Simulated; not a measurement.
# Ca2Ga4P4, r2SCAN: a self-consistent calculation at fixed positions

Program: an electronic-structure code (development build), plane waves with its own PAW datasets. The cell is a known structure type with other elements put in, at an estimated volume. It was generated, and needn't be a real material.

## Input

Lengths are in Å, energies in eV and positions fractional. Keys for the starting density, mixing and convergence are left out.

```yaml
crystal:
  lattice:
    - [1.912975, 3.313366, 0.0]
    - [-1.912975, 3.313366, 0.0]
    - [0.0, 0.0, 16.55946]
  atoms:
    - { symbol: Ca, position: [0.0, 0.0, 0.5] }
    - { symbol: Ca, position: [0.0, 0.0, 0.0] }
    - { symbol: Ga, position: [0.6667, 0.6666, 0.32934] }
    - { symbol: Ga, position: [0.3334, 0.3333, 0.82934] }
    - { symbol: Ga, position: [0.6667, 0.6666, 0.17066] }
    - { symbol: Ga, position: [0.3333, 0.3333, 0.67066] }
    - { symbol: P, position: [0.3333, 0.3334, 0.39679] }
    - { symbol: P, position: [0.6666, 0.6667, 0.89679] }
    - { symbol: P, position: [0.3333, 0.3334, 0.10321] }
    - { symbol: P, position: [0.6667, 0.6667, 0.60321] }
kpoints:
  mp_grid: { grid: [5, 5, 1], shift: [0.0, 0.0, 0.0] }
magnetization:
  spin_polarized: false
scf:
  occupations: { method: fermi_dirac, width: 0.0964 }
  lower_state_search: "off"
hamiltonian:
  pseudopotentials: { kind: paw }
  xc: r2scan
basis:
  ecutwfc: 500
```

## Result

- Free energy: -21848.4654 eV per cell, -2184.8465 eV per atom (its zero depends on the PAW datasets)
- Energy extrapolated to zero smearing: -21848.4628 eV per cell
- Valence electrons: 92
- k-points at the start of the run: 9
- Spin: not polarised

Electrons near each atom are the smooth valence density's integral over a sphere (radii in Å: Ca 1.40, Ga 1.40, P 1.39). The spheres may overlap, only waves up to 11 Å⁻¹ are summed, and the values aren't ionic charges.

| Atom | Electrons |
|---|---|
| Ca 1 | 8.58 |
| Ca 2 | 8.58 |
| Ga 3 | 12.02 |
| Ga 4 | 12.02 |
| Ga 5 | 12.02 |
| Ga 6 | 12.02 |
| P 7 | 4.68 |
| P 8 | 4.68 |
| P 9 | 4.68 |
| P 10 | 4.68 |

Long-wave Fourier components of the smooth valence density, as its integral over the cell times exp(-iG·r), in electrons:

| h k l | d, Å | Re | Im |
|---|---|---|---|
| 0 0 2 | 8.280 | -3.77 | 0.00 |
| 0 0 4 | 4.140 | -13.2 | 0.00 |
| 0 1 0 | 3.313 | -11.6 | 0.00 |
| 1 0 0 | 3.313 | -11.6 | 0.00 |
| 1 1 0 | 3.313 | -11.6 | 0.00 |
| 0 1 1 | 3.249 | 24.2 | 0.01 |
| 0 1 -1 | 3.249 | -24.2 | -0.01 |
| 1 0 1 | 3.249 | 24.2 | 0.00 |
| 1 0 -1 | 3.249 | -24.3 | 0.01 |
| 1 1 1 | 3.249 | -24.2 | 0.00 |
| 1 1 -1 | 3.249 | 24.3 | 0.01 |
| 0 1 2 | 3.076 | 20.4 | 0.00 |
| 0 1 -2 | 3.076 | 20.4 | 0.00 |
| 1 0 2 | 3.076 | 20.4 | -0.01 |

This state isn't known to be the ground state.
